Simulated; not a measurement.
# La3Mg3Tl3, LDA: a self-consistent calculation at fixed positions

Program: an electronic-structure code (development build), plane waves with its own PAW datasets. The cell is disordered. It was generated, and needn't be a real material.

## Input

Lengths are in Å, energies in eV and positions fractional. Keys for the starting density, mixing and convergence are left out.

```yaml
crystal:
  lattice:
    - [6.621171, -0.428867, -0.308747]
    - [-0.476067, 6.669119, -0.288248]
    - [-0.103403, -1.268509, 6.365686]
  atoms:
    - { symbol: La, position: [0.024751, 0.309458, 0.293752] }
    - { symbol: La, position: [0.619923, 0.200482, 0.616626] }
    - { symbol: La, position: [0.225093, 0.647305, 0.811626] }
    - { symbol: Mg, position: [0.686767, 0.744074, 0.675798] }
    - { symbol: Mg, position: [0.860562, 0.682636, 0.130537] }
    - { symbol: Mg, position: [0.247896, 0.908377, 0.303809] }
    - { symbol: Tl, position: [0.079619, 0.062355, 0.700717] }
    - { symbol: Tl, position: [0.608931, 0.985802, 0.090303] }
    - { symbol: Tl, position: [0.44434, 0.358566, 0.071123] }
kpoints:
  mp_grid: { grid: [3, 3, 3], shift: [0.5, 0.0, 0.5] }
magnetization:
  spin_polarized: false
scf:
  occupations: { method: fermi_dirac }
  lower_state_search: "off"
hamiltonian:
  pseudopotentials: { kind: paw }
  xc: lda
basis:
  ecutwfc: 420
```

## Result

- Free energy: -57372.9989 eV per cell, -6374.7777 eV per atom (its zero depends on the PAW datasets)
- Energy extrapolated to zero smearing: -57372.8508 eV per cell
- Valence electrons: 102
- k-points at the start of the run: 14
- Spin: not polarised

Electrons near each atom are the smooth valence density's integral over a sphere (radii in Å: La 1.40, Mg 1.40, Tl 1.40). The spheres may overlap, only waves up to 11 Å⁻¹ are summed, and the values aren't ionic charges.

| Atom | Electrons |
|---|---|
| La 1 | 8.21 |
| La 2 | 8.20 |
| La 3 | 8.22 |
| Mg 4 | 8.88 |
| Mg 5 | 8.92 |
| Mg 6 | 8.99 |
| Tl 7 | 11.37 |
| Tl 8 | 11.48 |
| Tl 9 | 11.38 |

Long-wave Fourier components of the smooth valence density, as its integral over the cell times exp(-iG·r), in electrons:

| h k l | d, Å | Re | Im |
|---|---|---|---|
| 1 0 0 | 6.560 | -3.41 | 0.15 |
| 0 1 0 | 6.431 | 12.4 | 1.02 |
| 0 0 1 | 6.287 | 9.78 | -1.88 |
| 0 1 -1 | 5.173 | -3.28 | 2.30 |
| 1 -1 0 | 4.979 | 4.37 | -4.11 |
| 1 0 -1 | 4.741 | -8.49 | 1.04 |
| 1 0 1 | 4.361 | -11.3 | 2.20 |
| 1 1 0 | 4.284 | -5.51 | 3.55 |
| 1 -1 1 | 4.167 | -5.32 | 8.88 |
| 0 1 1 | 4.029 | -9.54 | 4.36 |
| 1 1 -1 | 3.964 | -7.28 | 6.83 |
| 1 -1 -1 | 3.683 | 8.25 | -10.5 |
| 2 0 0 | 3.280 | -2.04 | -14.4 |
| 1 1 1 | 3.228 | -7.14 | 24.1 |

This state isn't known to be the ground state.
